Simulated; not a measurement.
# Ce4Rh4Sb4, a composed functional: a self-consistent calculation at fixed positions

Program: an electronic-structure code (development build), plane waves with its own PAW datasets. The cell is strained, with displaced atoms. It was generated, and needn't be a real material.

## Input

Lengths are in Å, energies in eV and positions fractional. Keys for the starting density, mixing and convergence are left out.

```yaml
crystal:
  lattice:
    - [7.335137, -0.004549, -0.014531]
    - [-0.002834, 4.565724, 0.001512]
    - [-0.015422, 0.002575, 7.778095]
  atoms:
    - { symbol: Ce, position: [0.990915, 0.232703, 0.687777] }
    - { symbol: Ce, position: [0.489183, 0.801678, 0.160576] }
    - { symbol: Ce, position: [0.505106, 0.259596, 0.79749] }
    - { symbol: Ce, position: [0.944822, 0.751615, 0.274774] }
    - { symbol: Rh, position: [0.312088, 0.242214, 0.414609] }
    - { symbol: Rh, position: [0.160653, 0.721478, 0.939021] }
    - { symbol: Rh, position: [0.813898, 0.255664, 0.068251] }
    - { symbol: Rh, position: [0.704307, 0.796355, 0.590029] }
    - { symbol: Sb, position: [0.178978, 0.216518, 0.067873] }
    - { symbol: Sb, position: [0.336752, 0.71509, 0.605019] }
    - { symbol: Sb, position: [0.697048, 0.254835, 0.41894] }
    - { symbol: Sb, position: [0.773361, 0.755443, 0.913386] }
kpoints:
  mp_grid: { grid: [3, 4, 3], shift: [0.0, 0.5, 0.5] }
magnetization:
  spin_polarized: false
scf:
  occupations: { method: fermi_dirac }
  lower_state_search: "off"
hamiltonian:
  pseudopotentials: { kind: paw }
  xc: { exchange: { rpw86: 0.87, rpbe: 0.13 }, correlation: lda }
basis:
  ecutwfc: 420
```

## Result

- Free energy: -79097.1443 eV per cell, -6591.4287 eV per atom (its zero depends on the PAW datasets)
- Energy extrapolated to zero smearing: -79096.8126 eV per cell
- Valence electrons: 176
- k-points at the start of the run: 18
- Spin: not polarised

Electrons near each atom are the smooth valence density's integral over a sphere (radii in Å: Ce 1.40, Rh 1.40, Sb 1.40). The spheres may overlap, only waves up to 11 Å⁻¹ are summed, and the values aren't ionic charges.

| Atom | Electrons |
|---|---|
| Ce 1 | 9.42 |
| Ce 2 | 9.49 |
| Ce 3 | 9.54 |
| Ce 4 | 9.49 |
| Rh 5 | 16.28 |
| Rh 6 | 16.53 |
| Rh 7 | 16.54 |
| Rh 8 | 16.57 |
| Sb 9 | 13.56 |
| Sb 10 | 13.39 |
| Sb 11 | 13.49 |
| Sb 12 | 13.62 |

Long-wave Fourier components of the smooth valence density, as its integral over the cell times exp(-iG·r), in electrons:

| h k l | d, Å | Re | Im |
|---|---|---|---|
| 0 0 1 | 7.778 | 6.48 | 3.33 |
| 1 0 0 | 7.335 | -0.15 | 7.69 |
| 1 0 -1 | 5.347 | 25.4 | 1.28 |
| 1 0 1 | 5.326 | 22.8 | -5.00 |
| 0 1 0 | 4.566 | 4.57 | -1.17 |
| 0 1 1 | 3.939 | -21.8 | 1.76 |
| 0 1 -1 | 3.936 | 19.8 | 7.03 |
| 0 0 2 | 3.889 | 30.5 | -5.91 |
| 1 -1 0 | 3.878 | 2.10 | 6.22 |
| 1 1 0 | 3.874 | -4.61 | 2.71 |
| 2 0 0 | 3.667 | -39.8 | 2.62 |
| 1 -1 -1 | 3.474 | -1.11 | -4.73 |
| 1 1 -1 | 3.470 | 8.80 | -6.69 |
| 1 -1 1 | 3.467 | -16.7 | -0.92 |

This state isn't known to be the ground state.
